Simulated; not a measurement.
# SeCsRb2F6, r2SCAN: a self-consistent calculation at fixed positions

Program: an electronic-structure code (development build), plane waves with its own PAW datasets. The cell is a known structure type with other elements put in, at an estimated volume, with no exact symmetry. It was generated, and needn't be a real material.

## Input

Lengths are in Å, energies in eV and positions fractional. Keys for the starting density, mixing and convergence are left out.

```yaml
crystal:
  lattice:
    - [0.12831067, 4.87624615, 4.73750904]
    - [4.69698455, 0.29306318, 4.57275653]
    - [4.7933134, 4.80782249, 0.19673433]
  atoms:
    - { symbol: Se, position: [0.007278, 0.015828, 0.984435] }
    - { symbol: Cs, position: [0.529273, 0.486949, 0.469541] }
    - { symbol: Rb, position: [0.263207, 0.256934, 0.250305] }
    - { symbol: Rb, position: [0.693163, 0.763057, 0.771827] }
    - { symbol: F, position: [0.753783, 0.246958, 0.222285] }
    - { symbol: F, position: [0.254875, 0.708709, 0.258068] }
    - { symbol: F, position: [0.220792, 0.804121, 0.759964] }
    - { symbol: F, position: [0.820208, 0.190209, 0.769329] }
    - { symbol: F, position: [0.201889, 0.239484, 0.771073] }
    - { symbol: F, position: [0.753406, 0.789102, 0.222832] }
kpoints:
  mp_grid: { grid: [4, 4, 4], shift: [0.0, 0.0, 0.0] }
magnetization:
  spin_polarized: false
scf:
  occupations: { method: gaussian, width: 0.216 }
  lower_state_search: "off"
hamiltonian:
  pseudopotentials: { kind: paw }
  xc: r2scan
basis:
  ecutwfc: 500
```

## Result

- Free energy: -22581.3266 eV per cell, -2258.1327 eV per atom (its zero depends on the PAW datasets)
- Energy extrapolated to zero smearing: -22581.2721 eV per cell
- Valence electrons: 85
- k-points at the start of the run: 36
- Spin: not polarised

Electrons near each atom are the smooth valence density's integral over a sphere (radii in Å: Se 1.40, Cs 1.40, Rb 1.40, F 0.96). The spheres may overlap, only waves up to 11 Å⁻¹ are summed, and the values aren't ionic charges.

| Atom | Electrons |
|---|---|
| Se 1 | 15.07 |
| Cs 2 | 6.90 |
| Rb 3 | 7.43 |
| Rb 4 | 7.44 |
| F 5 | 6.73 |
| F 6 | 6.72 |
| F 7 | 6.69 |
| F 8 | 6.71 |
| F 9 | 6.71 |
| F 10 | 6.70 |

Long-wave Fourier components of the smooth valence density, as its integral over the cell times exp(-iG·r), in electrons:

| h k l | d, Å | Re | Im |
|---|---|---|---|
| 1 1 1 | 5.597 | 16.4 | -1.17 |
| 1 0 0 | 5.400 | 10.6 | -0.11 |
| 0 0 1 | 5.287 | 12.3 | -0.05 |
| 0 1 0 | 5.147 | 12.6 | -1.98 |
| 1 0 1 | 4.681 | 20.0 | 7.57 |
| 0 1 1 | 4.677 | 19.3 | 6.42 |
| 1 1 0 | 4.546 | 19.7 | -3.83 |
| 2 1 1 | 3.396 | 14.3 | 0.69 |
| 1 1 2 | 3.390 | 13.7 | 2.50 |
| 1 2 1 | 3.267 | 13.1 | 4.18 |
| 1 0 -1 | 3.253 | 12.1 | -4.24 |
| 1 -1 0 | 3.232 | 13.9 | 7.21 |
| 0 1 -1 | 3.141 | 12.8 | -7.97 |
| 2 1 2 | 2.919 | 5.24 | 1.77 |

This state isn't known to be the ground state.
